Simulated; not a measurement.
# ErSe2Rb, PBE: a self-consistent calculation at fixed positions

Program: an electronic-structure code (development build), plane waves with its own PAW datasets. The cell is a known structure type with other elements put in, then strained and with its atoms displaced. It was generated, and needn't be a real material.

## Input

Lengths are in Å, energies in eV and positions fractional. Keys for the starting density, mixing and convergence are left out.

```yaml
crystal:
  lattice:
    - [4.021974, -0.037776, 0.110733]
    - [-2.043702, 3.479551, -0.027856]
    - [0.230862, -2.247134, 7.44999]
  atoms:
    - { symbol: Er, position: [0.490626, 0.96934, 0.476154] }
    - { symbol: Se, position: [0.170551, 0.407809, 0.680916] }
    - { symbol: Se, position: [0.787328, 0.600935, 0.324064] }
    - { symbol: Rb, position: [0.997958, 0.960222, 0.981102] }
kpoints:
  mp_grid: { grid: [5, 5, 3], shift: [0.0, 0.5, 0.5] }
magnetization:
  spin_polarized: false
scf:
  occupations: { method: fermi_dirac }
  lower_state_search: "off"
hamiltonian:
  pseudopotentials: { kind: paw }
  xc: pbe
basis:
  ecutwfc: 420
```

## Result

- Free energy: -26296.3565 eV per cell, -6574.0891 eV per atom (its zero depends on the PAW datasets)
- Energy extrapolated to zero smearing: -26296.0990 eV per cell
- Valence electrons: 63
- k-points at the start of the run: 38
- Spin: not polarised

Electrons near each atom are the smooth valence density's integral over a sphere (radii in Å: Er 1.40, Se 1.40, Rb 1.40). The spheres may overlap, only waves up to 11 Å⁻¹ are summed, and the values aren't ionic charges.

| Atom | Electrons |
|---|---|
| Er 1 | 20.29 |
| Se 2 | 15.16 |
| Se 3 | 15.35 |
| Rb 4 | 7.52 |

Long-wave Fourier components of the smooth valence density, as its integral over the cell times exp(-iG·r), in electrons:

| h k l | d, Å | Re | Im |
|---|---|---|---|
| 0 0 1 | 7.459 | -25.4 | -1.88 |
| 0 0 2 | 3.729 | 5.27 | 6.57 |
| 1 -1 0 | 3.441 | -5.23 | 1.86 |
| 1 0 0 | 3.434 | -2.33 | 0.28 |
| 0 1 -1 | 3.411 | -14.6 | -0.01 |
| 1 -1 1 | 3.382 | -2.43 | -3.65 |
| 0 1 0 | 3.321 | 0.57 | 4.67 |
| 1 0 -1 | 3.241 | -2.90 | -5.25 |
| 1 0 1 | 3.010 | 33.4 | 5.29 |
| 0 1 -2 | 2.921 | 38.9 | -1.38 |
| 1 -1 -1 | 2.917 | 33.8 | -2.46 |
| 1 -1 2 | 2.814 | 2.79 | -0.64 |
| 0 1 1 | 2.760 | 8.49 | -4.08 |
| 1 0 -2 | 2.659 | 0.49 | 4.09 |

This state isn't known to be the ground state.
